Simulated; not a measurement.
# SiS4SrNa2, r2SCAN: a self-consistent calculation at fixed positions

Program: an electronic-structure code (development build), plane waves with its own PAW datasets. The cell is a known structure type with other elements put in, then strained and with its atoms displaced. It was generated, and needn't be a real material.

## Input

Lengths are in Å, energies in eV and positions fractional. Keys for the starting density, mixing and convergence are left out.

```yaml
crystal:
  lattice:
    - [-3.703524, 3.356626, 4.170613]
    - [3.310371, -3.388, 3.865263]
    - [3.604317, 3.288793, -4.197093]
  atoms:
    - { symbol: Si, position: [0.500985, 0.509957, 0.003873] }
    - { symbol: S, position: [0.147349, 0.53244, 0.004204] }
    - { symbol: S, position: [0.46428, 0.471772, 0.616733] }
    - { symbol: S, position: [0.525113, 0.140991, 0.981996] }
    - { symbol: S, position: [0.857047, 0.859373, 0.393822] }
    - { symbol: Sr, position: [0.000481, 0.993133, 0.993946] }
    - { symbol: Na, position: [0.758707, 0.260406, 0.505225] }
    - { symbol: Na, position: [0.245139, 0.753851, 0.490262] }
kpoints:
  mp_grid: { grid: [4, 4, 4], shift: [0.5, 0.5, 0.5] }
magnetization:
  spin_polarized: false
scf:
  occupations: { method: fermi_dirac }
  lower_state_search: "off"
hamiltonian:
  pseudopotentials: { kind: paw }
  xc: r2scan
basis:
  ecutwfc: 500
```

## Result

- Free energy: -10805.5515 eV per cell, -1350.6939 eV per atom (its zero depends on the PAW datasets)
- Energy extrapolated to zero smearing: -10805.5515 eV per cell
- Valence electrons: 56
- k-points at the start of the run: 32
- Spin: not polarised

Electrons near each atom are the smooth valence density's integral over a sphere (radii in Å: Si 1.40, S 1.32, Sr 1.40, Na 1.40). The spheres may overlap, only waves up to 11 Å⁻¹ are summed, and the values aren't ionic charges.

| Atom | Electrons |
|---|---|
| Si 1 | 3.50 |
| S 2 | 5.39 |
| S 3 | 5.38 |
| S 4 | 5.40 |
| S 5 | 5.45 |
| Sr 6 | 7.93 |
| Na 7 | 8.49 |
| Na 8 | 8.55 |

Long-wave Fourier components of the smooth valence density, as its integral over the cell times exp(-iG·r), in electrons:

| h k l | d, Å | Re | Im |
|---|---|---|---|
| 1 0 -1 | 5.491 | 1.32 | 0.01 |
| 0 1 -1 | 5.138 | 0.57 | -0.28 |
| 1 0 0 | 5.088 | 1.95 | -0.39 |
| 0 1 0 | 4.988 | 1.17 | 0.57 |
| 1 -1 0 | 4.855 | -4.09 | -0.46 |
| 0 0 1 | 4.712 | -4.34 | 0.58 |
| 1 1 -1 | 4.004 | -13.7 | 1.00 |
| 1 -1 -1 | 3.444 | 10.4 | -0.20 |
| 1 -1 1 | 3.321 | 10.9 | 0.38 |
| 2 0 -1 | 3.186 | 19.2 | -10.3 |
| 1 1 -2 | 3.168 | 19.1 | 8.18 |
| 0 2 -1 | 3.000 | 18.0 | -9.58 |
| 2 -1 -1 | 2.971 | 5.31 | 5.05 |
| 1 1 0 | 2.946 | 18.0 | 7.50 |

This state isn't known to be the ground state.
